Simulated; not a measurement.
# ErV, PBE +U: a self-consistent calculation at fixed positions

Program: an electronic-structure code (development build), plane waves with its own PAW datasets. The cell is a known structure type with other elements put in, at an estimated volume. It was generated, and needn't be a real material.

## Input

Lengths are in Å, energies in eV and positions fractional. Keys for the starting density, mixing and convergence are left out.

```yaml
crystal:
  lattice:
    - [3.34254575, 0.0, 0.0]
    - [0.0, 3.34254575, 0.0]
    - [0.0, 0.0, 3.34254575]
  atoms:
    - { symbol: Er, position: [0.5, 0.5, 0.5] }
    - { symbol: V, position: [0.0, 0.0, 0.0] }
kpoints:
  mp_grid: { grid: [5, 5, 5], shift: [0.5, 0.5, 0.5] }
magnetization:
  spin_polarized: true
scf:
  occupations: { method: fermi_dirac, width: 0.0105 }
hamiltonian:
  pseudopotentials: { kind: paw }
  xc: pbe
  hubbard:
    projectors: all-electron-ortho-atomic
    sites: [{ species: V, l: d, u_eff: 5.09 }]
basis:
  ecutwfc: 420
```

## Result

- Free energy: -14995.1550 eV per cell, -7497.5775 eV per atom (its zero depends on the PAW datasets)
- Energy extrapolated to zero smearing: -14995.1548 eV per cell
- Valence electrons: 35
- k-points at the start of the run: 63 (the crystal's symmetry wasn't imposed)
- Spin: collinear
- Total spin moment of the cell: about -0.9 μB

Electrons near each atom are the smooth valence density's integral over a sphere (radii in Å: Er 1.40, V 1.40). The spheres may overlap, only waves up to 11 Å⁻¹ are summed, and the values aren't ionic charges. The spin moments are the program's own, from other spheres that don't overlap.

| Atom | Electrons | Spin moment, μB |
|---|---|---|
| Er 1 | 20.27 | 2.55 |
| V 2 | 12.19 | -2.86 |

Eigenvalues of the Hubbard occupation matrices (spin up; spin down):

- V 2 3d: 0.03 0.03 0.03 0.11 0.11; 0.35 0.35 0.91 0.91 0.91

Long-wave Fourier components of the smooth valence density, as its integral over the cell times exp(-iG·r), in electrons:

| h k l | d, Å | Re | Im |
|---|---|---|---|
| 0 0 1 | 3.342 | -6.47 | 0.00 |
| 0 1 0 | 3.342 | -6.47 | 0.00 |
| 1 0 0 | 3.342 | -6.47 | 0.00 |
| 0 1 1 | 2.364 | 18.9 | 0.00 |
| 0 1 -1 | 2.364 | 18.9 | 0.00 |
| 1 0 1 | 2.364 | 18.9 | 0.00 |
| 1 0 -1 | 2.364 | 18.9 | 0.00 |
| 1 1 0 | 2.364 | 18.9 | 0.00 |
| 1 -1 0 | 2.364 | 18.9 | 0.00 |
| 1 1 1 | 1.930 | -4.20 | 0.00 |
| 1 1 -1 | 1.930 | -4.20 | 0.00 |
| 1 -1 1 | 1.930 | -4.20 | 0.00 |
| 1 -1 -1 | 1.930 | -4.20 | 0.00 |
| 0 0 2 | 1.671 | 12.5 | 0.00 |

This state isn't known to be the ground state. An open f shell has many self-consistent states, and a run often ends in a higher one.
